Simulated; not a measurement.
# O8Al4Ca2, r2SCAN: a self-consistent calculation at fixed positions

Program: an electronic-structure code (development build), plane waves with its own PAW datasets. The cell is a slab in vacuum. It was generated, and needn't be a real material.

## Input

Lengths are in Å, energies in eV and positions fractional. Keys for the starting density, mixing and convergence are left out.

```yaml
crystal:
  lattice:
    - [3.832693, 0.0, 0.0]
    - [0.008602, -5.693071, 0.0]
    - [0.0, 0.0, 14.129019]
  atoms:
    - { symbol: O, position: [0.20438, 0.56844, 0.137742] }
    - { symbol: O, position: [0.737778, 0.331633, 0.056468] }
    - { symbol: O, position: [0.215421, 0.071415, 0.149521] }
    - { symbol: O, position: [0.743118, 0.831692, 0.069575] }
    - { symbol: Al, position: [0.213387, 0.322185, 0.052069] }
    - { symbol: Al, position: [0.715474, 0.576642, 0.15298] }
    - { symbol: Ca, position: [0.215609, 0.578816, 0.30978] }
    - { symbol: Ca, position: [0.669145, 0.071518, 0.378496] }
    - { symbol: O, position: [0.157534, 0.334827, 0.438207] }
    - { symbol: O, position: [0.708996, 0.321307, 0.244689] }
    - { symbol: O, position: [0.169082, 0.84648, 0.440705] }
    - { symbol: O, position: [0.711627, 0.79924, 0.250013] }
    - { symbol: Al, position: [0.243352, 0.829724, 0.042845] }
    - { symbol: Al, position: [0.719174, 0.0676, 0.168027] }
kpoints:
  mp_grid: { grid: [5, 3, 1], shift: [0.5, 0.5, 0.0] }
magnetization:
  spin_polarized: false
scf:
  occupations: { method: fermi_dirac }
  lower_state_search: "off"
hamiltonian:
  pseudopotentials: { kind: paw }
  xc: r2scan
basis:
  ecutwfc: 500
```

## Result

- Free energy: -10365.7543 eV per cell, -740.4110 eV per atom (its zero depends on the PAW datasets)
- Energy extrapolated to zero smearing: -10365.6702 eV per cell
- Valence electrons: 80
- k-points at the start of the run: 8
- Spin: not polarised

Electrons near each atom are the smooth valence density's integral over a sphere (radii in Å: O 0.95, Al 1.40, Ca 1.40). The spheres may overlap, only waves up to 11 Å⁻¹ are summed, and the values aren't ionic charges.

| Atom | Electrons |
|---|---|
| O 1 | 5.93 |
| O 2 | 5.84 |
| O 3 | 5.84 |
| O 4 | 5.90 |
| Al 5 | 3.12 |
| Al 6 | 3.92 |
| Ca 7 | 8.57 |
| Ca 8 | 8.45 |
| O 9 | 5.39 |
| O 10 | 5.83 |
| O 11 | 5.39 |
| O 12 | 5.83 |
| Al 13 | 2.65 |
| Al 14 | 3.67 |

Long-wave Fourier components of the smooth valence density, as its integral over the cell times exp(-iG·r), in electrons:

| h k l | d, Å | Re | Im |
|---|---|---|---|
| 0 0 1 | 14.129 | 4.92 | -52.0 |
| 0 0 2 | 7.064 | -2.04 | -3.46 |
| 0 1 0 | 5.693 | -0.13 | 0.40 |
| 0 1 1 | 5.280 | -1.91 | 2.81 |
| 0 1 -1 | 5.280 | -4.65 | -0.60 |
| 0 0 3 | 4.710 | -0.26 | -18.1 |
| 0 1 2 | 4.433 | 6.09 | -0.53 |
| 0 1 -2 | 4.433 | 3.66 | -5.55 |
| 1 0 0 | 3.833 | 2.75 | 0.98 |
| 1 0 1 | 3.699 | -0.20 | 8.95 |
| 1 0 -1 | 3.699 | -3.97 | 9.05 |
| 0 1 3 | 3.629 | -5.33 | -6.18 |
| 0 1 -3 | 3.629 | 1.07 | 7.42 |
| 0 0 4 | 3.532 | -4.70 | -0.97 |

This state isn't known to be the ground state.
